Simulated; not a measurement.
# Lu2Al2Au2, r2SCAN: a self-consistent calculation at fixed positions

Program: an electronic-structure code (development build), plane waves with its own PAW datasets. The cell is a known structure type with other elements put in, then strained and with its atoms displaced. It was generated, and needn't be a real material.

## Input

Lengths are in Å, energies in eV and positions fractional. Keys for the starting density, mixing and convergence are left out.

```yaml
crystal:
  lattice:
    - [2.069595, 3.571828, 0.01602]
    - [-2.05188, 3.5616, -0.021818]
    - [0.063411, -0.00561, 6.906208]
  atoms:
    - { symbol: Lu, position: [0.994174, 0.985519, 0.012599] }
    - { symbol: Lu, position: [0.973889, 0.981245, 0.507338] }
    - { symbol: Al, position: [0.3685, 0.30774, 0.297304] }
    - { symbol: Al, position: [0.35113, 0.298689, 0.697646] }
    - { symbol: Au, position: [0.658245, 0.655402, 0.207829] }
    - { symbol: Au, position: [0.719588, 0.69662, 0.752669] }
kpoints:
  mp_grid: { grid: [5, 5, 3], shift: [0.5, 0.0, 0.0] }
magnetization:
  spin_polarized: false
scf:
  occupations: { method: fermi_dirac }
  lower_state_search: "off"
hamiltonian:
  pseudopotentials: { kind: paw }
  xc: r2scan
basis:
  ecutwfc: 500
```

## Result

- Free energy: -56896.7265 eV per cell, -9482.7878 eV per atom (its zero depends on the PAW datasets)
- Energy extrapolated to zero smearing: -56896.6703 eV per cell
- Valence electrons: 94
- k-points at the start of the run: 38
- Spin: not polarised

Electrons near each atom are the smooth valence density's integral over a sphere (radii in Å: Lu 1.40, Al 1.40, Au 1.40). The spheres may overlap, only waves up to 11 Å⁻¹ are summed, and the values aren't ionic charges.

| Atom | Electrons |
|---|---|
| Lu 1 | 23.10 |
| Lu 2 | 23.29 |
| Al 3 | 2.81 |
| Al 4 | 3.07 |
| Au 5 | 18.37 |
| Au 6 | 18.46 |

Long-wave Fourier components of the smooth valence density, as its integral over the cell times exp(-iG·r), in electrons:

| h k l | d, Å | Re | Im |
|---|---|---|---|
| 0 0 1 | 6.905 | 3.30 | -0.20 |
| 1 0 0 | 3.576 | 26.4 | 26.7 |
| 1 1 0 | 3.567 | 19.0 | -9.66 |
| 0 1 0 | 3.561 | 25.0 | 25.8 |
| 0 0 2 | 3.453 | 11.0 | -10.9 |
| 1 0 1 | 3.195 | -3.48 | 4.66 |
| 0 1 -1 | 3.186 | 0.06 | 0.75 |
| 1 1 -1 | 3.171 | 4.09 | 0.57 |
| 1 1 1 | 3.167 | -5.46 | -12.9 |
| 1 0 -1 | 3.156 | 0.86 | -2.64 |
| 0 1 1 | 3.143 | -3.44 | 4.85 |
| 1 0 2 | 2.503 | 40.6 | -14.4 |
| 0 1 -2 | 2.500 | 33.8 | -11.5 |
| 1 1 -2 | 2.483 | 44.6 | 20.4 |

This state isn't known to be the ground state.
